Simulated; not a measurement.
# Na2Cr2Se4, PBE: a self-consistent calculation at fixed positions

Program: an electronic-structure code (development build), plane waves with its own PAW datasets. The cell is a slab in vacuum. It was generated, and needn't be a real material.

## Input

Lengths are in Å, energies in eV and positions fractional. Keys for the starting density, mixing and convergence are left out.

```yaml
crystal:
  lattice:
    - [3.732485, 0.0, 0.0]
    - [-1.715845, -6.527815, 0.0]
    - [0.0, 0.0, 22.32333243]
  atoms:
    - { symbol: Na, position: [0.808074, 0.450865, 0.45066358] }
    - { symbol: Na, position: [0.243937, 0.379492, 0.59173978] }
    - { symbol: Cr, position: [0.050679, 0.990998, 0.38076752] }
    - { symbol: Cr, position: [0.553507, 0.932573, 0.51958975] }
    - { symbol: Se, position: [0.45546, 0.774876, 0.41969641] }
    - { symbol: Se, position: [0.934665, 0.70692, 0.55326849] }
    - { symbol: Se, position: [0.133371, 0.151072, 0.48369918] }
    - { symbol: Se, position: [0.588091, 0.086892, 0.61923248] }
kpoints:
  mp_grid: { grid: [5, 3, 1], shift: [0.5, 0.5, 0.0] }
magnetization:
  spin_polarized: false
scf:
  occupations: { method: fermi_dirac }
  lower_state_search: "off"
hamiltonian:
  pseudopotentials: { kind: paw }
  xc: pbe
efield:
  axis: 3
  dipole_correction: true
  amplitude: -0.149
basis:
  ecutwfc: 420
```

## Result

- Free energy: -31604.6019 eV per cell, -3950.5752 eV per atom (its zero depends on the PAW datasets)
- Energy extrapolated to zero smearing: -31604.3571 eV per cell
- Valence electrons: 110
- k-points at the start of the run: 8
- Spin: not polarised

Electrons near each atom are the smooth valence density's integral over a sphere (radii in Å: Na 1.40, Cr 1.40, Se 1.40). The spheres may overlap, only waves up to 11 Å⁻¹ are summed, and the values aren't ionic charges.

| Atom | Electrons |
|---|---|
| Na 1 | 8.33 |
| Na 2 | 8.35 |
| Cr 3 | 13.03 |
| Cr 4 | 13.48 |
| Se 5 | 15.11 |
| Se 6 | 15.04 |
| Se 7 | 15.16 |
| Se 8 | 14.90 |

Long-wave Fourier components of the smooth valence density, as the integral over the cell of the density times exp(-iG·r), in electrons:

| h k l | d, Å | Re | Im |
|---|---|---|---|
| 0 0 1 | 22.323 | -96.2 | 1.21 |
| 0 0 2 | 11.162 | 61.4 | -1.61 |
| 0 0 3 | 7.441 | -21.4 | 0.96 |
| 0 1 0 | 6.528 | 29.8 | 6.91 |
| 0 1 1 | 6.265 | -15.5 | -9.77 |
| 0 1 -1 | 6.265 | -32.4 | -4.49 |
| 0 1 2 | 5.635 | -1.22 | 11.2 |
| 0 1 -2 | 5.635 | 21.8 | 3.01 |
| 0 0 4 | 5.581 | -7.96 | 0.25 |
| 0 1 3 | 4.907 | 9.27 | -8.68 |
| 0 1 -3 | 4.907 | -4.24 | -1.66 |
| 0 0 5 | 4.465 | 18.9 | -1.13 |
| 0 1 4 | 4.242 | -2.35 | 1.28 |
| 0 1 -4 | 4.242 | -10.8 | -0.51 |

This state isn't known to be the ground state. Spin polarisation was switched off, and a magnetic state may lie much lower.
